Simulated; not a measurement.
# Hg6Cs2Pd, r2SCAN: a self-consistent calculation at fixed positions

Program: an electronic-structure code (development build), plane waves with its own PAW datasets. The cell is a known structure type with other elements put in, at an estimated volume. It was generated, and needn't be a real material.

## Input

Lengths are in Å, energies in eV and positions fractional. Keys for the starting density, mixing and convergence are left out.

```yaml
crystal:
  lattice:
    - [0.0, 4.988687, 4.988687]
    - [4.988687, 0.0, 4.988687]
    - [4.988687, 4.988687, 0.0]
  atoms:
    - { symbol: Hg, position: [0.2392, 0.2392, 0.7608] }
    - { symbol: Hg, position: [0.7608, 0.7608, 0.2392] }
    - { symbol: Hg, position: [0.7608, 0.2392, 0.2392] }
    - { symbol: Hg, position: [0.2392, 0.7608, 0.7608] }
    - { symbol: Hg, position: [0.2392, 0.7608, 0.2392] }
    - { symbol: Hg, position: [0.7608, 0.2392, 0.7608] }
    - { symbol: Cs, position: [0.25, 0.25, 0.25] }
    - { symbol: Cs, position: [0.75, 0.75, 0.75] }
    - { symbol: Pd, position: [0.0, 0.0, 0.0] }
kpoints:
  mp_grid: { grid: [3, 3, 3], shift: [0.0, 0.0, 0.0] }
magnetization:
  spin_polarized: false
scf:
  occupations: { method: fermi_dirac, width: 0.0231 }
  lower_state_search: "off"
hamiltonian:
  pseudopotentials: { kind: paw }
  xc: r2scan
basis:
  ecutwfc: 500
```

## Result

- Free energy: -101322.5966 eV per cell, -11258.0663 eV per atom (its zero depends on the PAW datasets)
- Energy extrapolated to zero smearing: -101322.5900 eV per cell
- Valence electrons: 156
- k-points at the start of the run: 4
- Spin: not polarised

Electrons near each atom are the smooth valence density's integral over a sphere (radii in Å: Hg 1.40, Cs 1.40, Pd 1.40). The spheres may overlap, only waves up to 11 Å⁻¹ are summed, and the values aren't ionic charges.

| Atom | Electrons |
|---|---|
| Hg 1 | 18.73 |
| Hg 2 | 18.73 |
| Hg 3 | 18.73 |
| Hg 4 | 18.73 |
| Hg 5 | 18.73 |
| Hg 6 | 18.73 |
| Cs 7 | 6.73 |
| Cs 8 | 6.73 |
| Pd 9 | 18.29 |

Long-wave Fourier components of the smooth valence density, as its integral over the cell times exp(-iG·r), in electrons:

| h k l | d, Å | Re | Im |
|---|---|---|---|
| 0 0 1 | 5.760 | 22.9 | 0.00 |
| 0 1 0 | 5.760 | 22.9 | 0.00 |
| 1 0 0 | 5.760 | 22.9 | 0.00 |
| 1 1 1 | 5.760 | 22.9 | 0.00 |
| 0 1 1 | 4.989 | 37.5 | 0.00 |
| 1 0 1 | 4.989 | 37.5 | 0.00 |
| 1 1 0 | 4.989 | 37.5 | 0.00 |
| 0 1 -1 | 3.527 | -6.65 | 0.00 |
| 1 0 -1 | 3.527 | -6.65 | 0.00 |
| 1 1 2 | 3.527 | -6.65 | 0.00 |
| 1 2 1 | 3.527 | -6.65 | 0.00 |
| 1 -1 0 | 3.527 | -6.65 | 0.00 |
| 2 1 1 | 3.527 | -6.65 | 0.00 |
| 0 1 2 | 3.008 | 10.0 | 0.00 |

This state isn't known to be the ground state.
